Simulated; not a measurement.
# F4Ta, LDA with spin-orbit coupling: a self-consistent calculation at fixed positions

Program: an electronic-structure code (development build), plane waves with its own PAW datasets. The cell is a known structure type with other elements put in, then strained and with its atoms displaced. It was generated, and needn't be a real material.

## Input

Lengths are in Å, energies in eV and positions fractional. Keys for the starting density, mixing and convergence are left out.

```yaml
crystal:
  lattice:
    - [-0.019716, -0.000757, 3.488915]
    - [2.781956, -2.901611, 1.72917]
    - [2.860556, 2.960496, -1.760966]
  atoms:
    - { symbol: F, position: [0.403247, 0.789075, 0.612341] }
    - { symbol: F, position: [0.202496, 0.364596, 0.768041] }
    - { symbol: F, position: [0.560747, 0.224311, 0.354308] }
    - { symbol: F, position: [0.829375, 0.606264, 0.208782] }
    - { symbol: Ta, position: [0.963026, 0.984176, 0.960817] }
kpoints:
  mp_grid: { grid: [6, 5, 5], shift: [0.0, 0.5, 0.5] }
magnetization:
  noncollinear: true
  spin_orbit: true
scf:
  occupations: { method: fermi_dirac }
hamiltonian:
  pseudopotentials: { kind: paw_fr }
  xc: lda
basis:
  ecutwfc: 420
```

## Result

- Free energy: -12876.9229 eV per cell, -2575.3846 eV per atom (its zero depends on the PAW datasets)
- Energy extrapolated to zero smearing: -12876.8700 eV per cell
- Valence electrons: 41
- k-points at the start of the run: 76
- Spin: spinor wavefunctions, with every site's spin moment under 0.01 μB

Electrons near each atom are the smooth valence density's integral over a sphere (radii in Å: F 0.96, Ta 1.40). The spheres may overlap, only waves up to 11 Å⁻¹ are summed, and the values aren't ionic charges.

| Atom | Electrons |
|---|---|
| F 1 | 6.59 |
| F 2 | 6.59 |
| F 3 | 6.57 |
| F 4 | 6.57 |
| Ta 5 | 10.27 |

Long-wave Fourier components of the smooth valence density, as its integral over the cell times exp(-iG·r), in electrons:

| h k l | d, Å | Re | Im |
|---|---|---|---|
| 0 0 1 | 4.106 | 1.88 | 1.28 |
| 0 1 0 | 4.023 | 1.78 | -0.12 |
| 1 1 -1 | 2.998 | -1.05 | 0.67 |
| 1 0 0 | 2.997 | 0.74 | -0.01 |
| 1 0 -1 | 2.982 | 0.13 | 1.50 |
| 1 1 0 | 2.952 | -1.01 | 2.34 |
| 0 1 -1 | 2.930 | 3.46 | -1.95 |
| 0 1 1 | 2.821 | 2.25 | 2.40 |
| 1 1 -2 | 2.102 | 19.7 | -2.97 |
| 1 0 1 | 2.091 | 19.1 | 3.21 |
| 1 -1 0 | 2.079 | 1.43 | -0.85 |
| 1 0 -2 | 2.075 | 2.35 | 0.02 |
| 1 2 -1 | 2.069 | 2.79 | 1.10 |
| 1 1 1 | 2.055 | 2.50 | 2.44 |

This state isn't known to be the ground state.
